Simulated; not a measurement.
# Ce3Pd3Mg3, a composed functional: a self-consistent calculation at fixed positions

Program: an electronic-structure code (development build), plane waves with its own PAW datasets. The cell matches entry 1534570 of the Crystallography Open Database, at 1.020 times its volume per atom.

## Input

Lengths are in Å, energies in eV and positions fractional. Keys for the starting density, mixing and convergence are left out.

```yaml
crystal:
  lattice:
    - [3.861801, 6.688832, 0.0]
    - [-3.861801, 6.688832, 0.0]
    - [0.0, 0.0, 4.130763]
  atoms:
    - { symbol: Ce, position: [0.58362, 0.41638, 0.5] }
    - { symbol: Ce, position: [0.41638, 0.0, 0.5] }
    - { symbol: Ce, position: [0.0, 0.58362, 0.5] }
    - { symbol: Pd, position: [0.0, 0.0, 0.5] }
    - { symbol: Mg, position: [0.2375, 0.7625, 0.0] }
    - { symbol: Mg, position: [0.7625, 0.0, 0.0] }
    - { symbol: Mg, position: [0.0, 0.2375, 0.0] }
    - { symbol: Pd, position: [0.3333, 0.3334, 0.0] }
    - { symbol: Pd, position: [0.6667, 0.6666, 0.0] }
kpoints:
  mp_grid: { grid: [3, 3, 4], shift: [0.0, 0.0, 0.5] }
magnetization:
  spin_polarized: false
scf:
  occupations: { method: fermi_dirac }
  lower_state_search: "off"
hamiltonian:
  pseudopotentials: { kind: paw }
  xc: { exchange: { slater: 0.14, b88: 0.86 }, correlation: vwn5 }
basis:
  ecutwfc: 420
```

## Result

- Free energy: -46740.2006 eV per cell, -5193.3556 eV per atom (its zero depends on the PAW datasets)
- Energy extrapolated to zero smearing: -46739.7805 eV per cell
- Valence electrons: 120
- k-points at the start of the run: 8
- Spin: not polarised

Electrons near each atom are the smooth valence density's integral over a sphere (radii in Å: Ce 1.40, Pd 1.40, Mg 1.40). The spheres may overlap, only waves up to 11 Å⁻¹ are summed, and the values aren't ionic charges.

| Atom | Electrons |
|---|---|
| Ce 1 | 9.33 |
| Ce 2 | 9.33 |
| Ce 3 | 9.33 |
| Pd 4 | 17.36 |
| Mg 5 | 9.02 |
| Mg 6 | 9.02 |
| Mg 7 | 9.02 |
| Pd 8 | 17.32 |
| Pd 9 | 17.32 |

Long-wave Fourier components of the smooth valence density, as its integral over the cell times exp(-iG·r), in electrons:

| h k l | d, Å | Re | Im |
|---|---|---|---|
| 0 1 0 | 6.689 | 3.51 | 0.00 |
| 1 1 0 | 6.689 | 3.53 | 0.00 |
| 1 0 0 | 6.689 | 3.53 | 0.00 |
| 0 0 1 | 4.131 | 17.6 | 0.00 |
| 1 2 0 | 3.862 | 26.8 | 2.38 |
| 1 -1 0 | 3.862 | 26.8 | 2.38 |
| 2 1 0 | 3.862 | 26.8 | -2.38 |
| 0 1 1 | 3.515 | -13.2 | 0.00 |
| 0 1 -1 | 3.515 | -13.2 | 0.00 |
| 1 0 1 | 3.515 | -13.2 | 0.00 |
| 1 0 -1 | 3.515 | -13.2 | 0.00 |
| 1 1 1 | 3.515 | -13.2 | 0.00 |
| 1 1 -1 | 3.515 | -13.2 | 0.00 |
| 0 2 0 | 3.344 | 3.61 | 0.00 |

This state isn't known to be the ground state.
